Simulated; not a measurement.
# IPNa2, CAM-B3LYP: a self-consistent calculation at fixed positions

Program: an electronic-structure code (development build), plane waves with its own PAW datasets. The cell is a known structure type with other elements put in, then strained and with its atoms displaced. It was generated, and needn't be a real material.

## Input

Lengths are in Å, energies in eV and positions fractional. Keys for the starting density, mixing and convergence are left out.

```yaml
crystal:
  lattice:
    - [2.191943, 3.607574, -0.006551]
    - [-2.003455, 3.49875, -0.034412]
    - [-0.014513, -2.409789, 7.278035]
  atoms:
    - { symbol: I, position: [0.008504, 0.002945, 0.018754] }
    - { symbol: P, position: [0.507461, 0.506507, 0.498199] }
    - { symbol: Na, position: [0.247817, 0.208442, 0.700706] }
    - { symbol: Na, position: [0.775858, 0.744976, 0.298804] }
kpoints:
  mp_grid: { grid: [3, 3, 2], shift: [0, 0, 0] }
magnetization:
  spin_polarized: false
scf:
  occupations: { method: fermi_dirac }
hamiltonian:
  pseudopotentials: { kind: paw }
  xc: cam_b3lyp
basis:
  ecutwfc: 420
```

## Result

The hybrid ran on the mesh above. Its free energy and density were then corrected to a 5×5×3 mesh, by adding the change that a BLYP run showed between the two meshes.

- Free energy: -11274.5685 eV per cell, -2818.6421 eV per atom (its zero depends on the PAW datasets)
- Valence electrons: 40
- k-points at the start of the run: 10
- Spin: not polarised

Electrons near each atom are the smooth valence density's integral over a sphere (radii in Å: I 1.40, P 1.39, Na 1.40). The spheres may overlap, only waves up to 11 Å⁻¹ are summed, and the values aren't ionic charges.

| Atom | Electrons |
|---|---|
| I 1 | 15.13 |
| P 2 | 4.07 |
| Na 3 | 8.31 |
| Na 4 | 8.35 |

Long-wave Fourier components of the smooth valence density, as its integral over the cell times exp(-iG·r), in electrons:

| h k l | d, Å | Re | Im |
|---|---|---|---|
| 0 0 1 | 7.263 | 6.06 | -1.88 |
| 1 0 0 | 3.646 | 10.4 | -0.59 |
| 0 0 2 | 3.632 | 2.13 | -2.74 |
| 1 1 -1 | 3.510 | 10.6 | 0.87 |
| 1 0 -1 | 3.493 | 0.09 | 1.65 |
| 0 1 0 | 3.474 | 10.7 | 0.14 |
| 0 1 -1 | 3.374 | -0.14 | -0.99 |
| 1 1 0 | 3.363 | -0.23 | -1.99 |
| 1 0 1 | 3.066 | 24.3 | -2.72 |
| 1 1 -2 | 2.990 | 23.7 | 2.29 |
| 0 1 1 | 2.938 | 23.3 | 0.36 |
| 1 0 -2 | 2.810 | 14.5 | 1.31 |
| 0 1 -2 | 2.766 | 14.0 | 3.00 |
| 1 1 1 | 2.736 | 14.1 | -1.19 |

This state isn't known to be the ground state.
